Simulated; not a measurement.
# CdTiO3, a composed functional: a self-consistent calculation at fixed positions

Program: an electronic-structure code (development build), plane waves with its own PAW datasets. The cell matches entry 1010902 of the Crystallography Open Database, at 1.001 times its volume per atom.

## Input

Lengths are in Å, energies in eV and positions fractional. Keys for the starting density, mixing and convergence are left out.

```yaml
crystal:
  lattice:
    - [3.751669, 0.0, 0.0]
    - [0.0, 3.751669, 0.0]
    - [0.0, 0.0, 3.751669]
  atoms:
    - { symbol: Cd, position: [0.0, 0.0, 0.0], spin: 0.0 }
    - { symbol: Ti, position: [0.5, 0.5, 0.5], spin: 1.0 }
    - { symbol: O, position: [0.0, 0.0, 0.5], spin: 0.0 }
    - { symbol: O, position: [0.5, 0.0, 0.0], spin: 0.0 }
    - { symbol: O, position: [0.0, 0.5, 0.0], spin: 0.0 }
kpoints:
  mp_grid: { grid: [3, 3, 3], shift: [0, 0, 0] }
magnetization:
  spin_polarized: true
scf:
  occupations: { method: fermi_dirac }
hamiltonian:
  pseudopotentials: { kind: paw }
  xc:
    exchange: pbe
    correlation: pbe
    exx: [{ coeff: 0.295, omega: 0.416 }, { coeff: 0.099 }]
basis:
  ecutwfc: 420
```

## Result

The hybrid ran on the mesh above. Its free energy and density were then corrected to a 5×5×5 mesh, by adding the change that a PBE run showed between the two meshes.

- Free energy: -12451.3534 eV per cell, -2490.2707 eV per atom (its zero depends on the PAW datasets)
- Valence electrons: 50
- k-points at the start of the run: 4
- Spin: collinear
- Total spin moment of the cell: about 1.9 μB

Electrons near each atom are the smooth valence density's integral over a sphere (radii in Å: Cd 1.40, Ti 1.40, O 0.95). The spheres may overlap, only waves up to 11 Å⁻¹ are summed, and the values aren't ionic charges. The spin moments are the program's own, from other spheres that don't overlap.

| Atom | Electrons | Spin moment, μB |
|---|---|---|
| Cd 1 | 20.82 | 0.01 |
| Ti 2 | 10.34 | 1.70 |
| O 3 | 5.83 | 0.03 |
| O 4 | 5.83 | 0.03 |
| O 5 | 5.83 | 0.03 |

Long-wave Fourier components of the smooth valence density, as the integral over the cell of the density times exp(-iG·r), in electrons:

| h k l | d, Å | Re | Im |
|---|---|---|---|
| 0 0 1 | 3.752 | 11.7 | 0.00 |
| 0 1 0 | 3.752 | 11.7 | 0.00 |
| 1 0 0 | 3.752 | 11.7 | 0.00 |
| 0 1 1 | 2.653 | 14.6 | 0.00 |
| 0 1 -1 | 2.653 | 14.6 | 0.00 |
| 1 0 1 | 2.653 | 14.6 | 0.00 |
| 1 0 -1 | 2.653 | 14.6 | 0.00 |
| 1 1 0 | 2.653 | 14.6 | 0.00 |
| 1 -1 0 | 2.653 | 14.6 | 0.00 |
| 1 1 1 | 2.166 | -5.35 | 0.00 |
| 1 1 -1 | 2.166 | -5.35 | 0.00 |
| 1 -1 1 | 2.166 | -5.35 | 0.00 |
| 1 -1 -1 | 2.166 | -5.35 | 0.00 |
| 0 0 2 | 1.876 | 21.5 | 0.00 |

This state isn't known to be the ground state. The atoms' spin moments are those before the correction to the finer mesh. A hybrid can settle in a wrong state on a partly filled d or f shell, so these values are doubtful.
